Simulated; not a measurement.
# B4As4, a composed functional: a self-consistent calculation at fixed positions

Program: an electronic-structure code (development build), plane waves with its own PAW datasets. The system is an isolated atom, molecule or cluster in a periodic box.

## Input

Lengths are in Å, energies in eV and positions fractional. Keys for the starting density, mixing and convergence are left out.

```yaml
crystal:
  lattice:
    - [12.743271, 0.0, 0.0]
    - [0.0, 12.743271, 0.0]
    - [0.0, 0.0, 12.743271]
  atoms:
    - { symbol: B, position: [0.5, 0.5, 0.5] }
    - { symbol: As, position: [0.592525064, 0.407474936, 0.407474936] }
    - { symbol: As, position: [0.407474936, 0.592525064, 0.407474936] }
    - { symbol: As, position: [0.592525064, 0.592525064, 0.592525064] }
    - { symbol: B, position: [0.685050129, 0.685050129, 0.5] }
    - { symbol: As, position: [0.407474936, 0.407474936, 0.592525064] }
    - { symbol: B, position: [0.5, 0.685050129, 0.314949871] }
    - { symbol: B, position: [0.5, 0.314949871, 0.685050129] }
kpoints:
  mp_grid: { grid: [1, 1, 1], shift: [0.0, 0.0, 0.0] }
magnetization:
  spin_polarized: false
scf:
  occupations: { method: gaussian, width: 0.0736 }
  lower_state_search: "off"
hamiltonian:
  pseudopotentials: { kind: paw }
  xc: { exchange: r2scan, correlation: pbe }
basis:
  ecutwfc: 500
```

## Result

- Free energy: -20062.6990 eV per cell, -2507.8374 eV per atom (its zero depends on the PAW datasets)
- Energy extrapolated to zero smearing: -20062.6729 eV per cell
- Valence electrons: 72
- k-points at the start of the run: 1
- Spin: not polarised

Electrons near each atom are the smooth valence density's integral over a sphere (radii in Å: B 1.15, As 1.40). The spheres may overlap, only waves up to 11 Å⁻¹ are summed, and the values aren't ionic charges.

| Atom | Electrons |
|---|---|
| B 1 | 3.08 |
| As 2 | 13.69 |
| As 3 | 14.10 |
| As 4 | 14.10 |
| B 5 | 2.14 |
| As 6 | 14.10 |
| B 7 | 2.14 |
| B 8 | 2.14 |

Long-wave Fourier components of the smooth valence density, as its integral over the cell times exp(-iG·r), in electrons:

| h k l | d, Å | Re | Im |
|---|---|---|---|
| 0 0 1 | 12.743 | -56.6 | 0.02 |
| 0 1 0 | 12.743 | -54.9 | 2.67 |
| 1 0 0 | 12.743 | -58.4 | 2.62 |
| 0 1 1 | 9.011 | 48.9 | -2.59 |
| 0 1 -1 | 9.011 | 39.6 | -2.46 |
| 1 0 1 | 9.011 | 45.5 | -2.47 |
| 1 0 -1 | 9.011 | 45.6 | -2.35 |
| 1 1 0 | 9.011 | 42.6 | -1.90 |
| 1 -1 0 | 9.011 | 47.2 | 0.11 |
| 1 1 1 | 7.357 | -38.1 | -7.16 |
| 1 1 -1 | 7.357 | -29.6 | 10.8 |
| 1 -1 1 | 7.357 | -33.8 | 9.00 |
| 1 -1 -1 | 7.357 | -42.8 | -9.18 |
| 0 0 2 | 6.372 | 23.0 | 0.00 |

This state isn't known to be the ground state.
